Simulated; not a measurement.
# Cu6Si2Sb8, LDA: a self-consistent calculation at fixed positions

Program: an electronic-structure code (development build), plane waves with its own PAW datasets. The cell is a known structure type with other elements put in, then strained and with its atoms displaced. It was generated, and needn't be a real material.

## Input

Lengths are in Å, energies in eV and positions fractional. Keys for the starting density, mixing and convergence are left out.

```yaml
crystal:
  lattice:
    - [7.912679, 0.019899, 0.141012]
    - [0.017322, 6.945185, 0.010521]
    - [0.117637, 0.010083, 6.579015]
  atoms:
    - { symbol: Cu, position: [0.751545, 0.173252, 0.096228] }
    - { symbol: Cu, position: [0.757451, 0.828724, 0.580774] }
    - { symbol: Cu, position: [0.263382, 0.182486, 0.095414] }
    - { symbol: Cu, position: [0.251978, 0.814266, 0.58687] }
    - { symbol: Si, position: [0.990683, 0.337051, 0.615104] }
    - { symbol: Si, position: [0.486239, 0.679651, 0.098409] }
    - { symbol: Cu, position: [0.99029, 0.648619, 0.081167] }
    - { symbol: Cu, position: [0.493516, 0.347891, 0.606037] }
    - { symbol: Sb, position: [0.006267, 0.306247, 0.244189] }
    - { symbol: Sb, position: [0.497127, 0.667317, 0.753447] }
    - { symbol: Sb, position: [0.006421, 0.635985, 0.723262] }
    - { symbol: Sb, position: [0.513823, 0.381112, 0.216417] }
    - { symbol: Sb, position: [0.736449, 0.836372, 0.210579] }
    - { symbol: Sb, position: [0.759571, 0.169406, 0.702153] }
    - { symbol: Sb, position: [0.259545, 0.829485, 0.215403] }
    - { symbol: Sb, position: [0.229489, 0.169789, 0.712529] }
kpoints:
  mp_grid: { grid: [3, 3, 3], shift: [0.0, 0.0, 0.5] }
magnetization:
  spin_polarized: false
scf:
  occupations: { method: cold, width: 0.0294 }
  lower_state_search: "off"
hamiltonian:
  pseudopotentials: { kind: paw }
  xc: lda
basis:
  ecutwfc: 420
```

## Result

- Free energy: -91229.0762 eV per cell, -5701.8173 eV per atom (its zero depends on the PAW datasets)
- Energy extrapolated to zero smearing: -91229.0758 eV per cell
- Valence electrons: 242
- k-points at the start of the run: 14
- Spin: not polarised

Electrons near each atom are the smooth valence density's integral over a sphere (radii in Å: Cu 1.40, Si 1.40, Sb 1.40). The spheres may overlap, only waves up to 11 Å⁻¹ are summed, and the values aren't ionic charges.

| Atom | Electrons |
|---|---|
| Cu 1 | 18.73 |
| Cu 2 | 18.65 |
| Cu 3 | 18.70 |
| Cu 4 | 18.75 |
| Si 5 | 4.23 |
| Si 6 | 4.35 |
| Cu 7 | 18.69 |
| Cu 8 | 18.71 |
| Sb 9 | 13.31 |
| Sb 10 | 13.42 |
| Sb 11 | 13.50 |
| Sb 12 | 13.43 |
| Sb 13 | 13.34 |
| Sb 14 | 13.42 |
| Sb 15 | 13.45 |
| Sb 16 | 13.33 |

Long-wave Fourier components of the smooth valence density, as its integral over the cell times exp(-iG·r), in electrons:

| h k l | d, Å | Re | Im |
|---|---|---|---|
| 1 0 0 | 7.909 | -0.11 | 0.23 |
| 0 1 0 | 6.945 | 3.69 | -0.16 |
| 0 0 1 | 6.576 | 0.73 | 0.17 |
| 1 1 0 | 5.231 | 2.64 | 19.3 |
| 1 -1 0 | 5.206 | 1.81 | -14.4 |
| 1 0 1 | 5.147 | 20.1 | -10.6 |
| 1 0 -1 | 4.970 | 14.9 | 12.0 |
| 0 1 1 | 4.782 | -15.4 | -22.3 |
| 0 1 -1 | 4.768 | 10.2 | -14.7 |
| 1 1 1 | 4.146 | -17.7 | 6.01 |
| 1 -1 1 | 4.125 | -9.23 | 2.40 |
| 1 1 -1 | 4.043 | -10.7 | -7.22 |
| 1 -1 -1 | 4.040 | -12.6 | -7.51 |
| 2 0 0 | 3.954 | -27.9 | 3.58 |

This state isn't known to be the ground state.
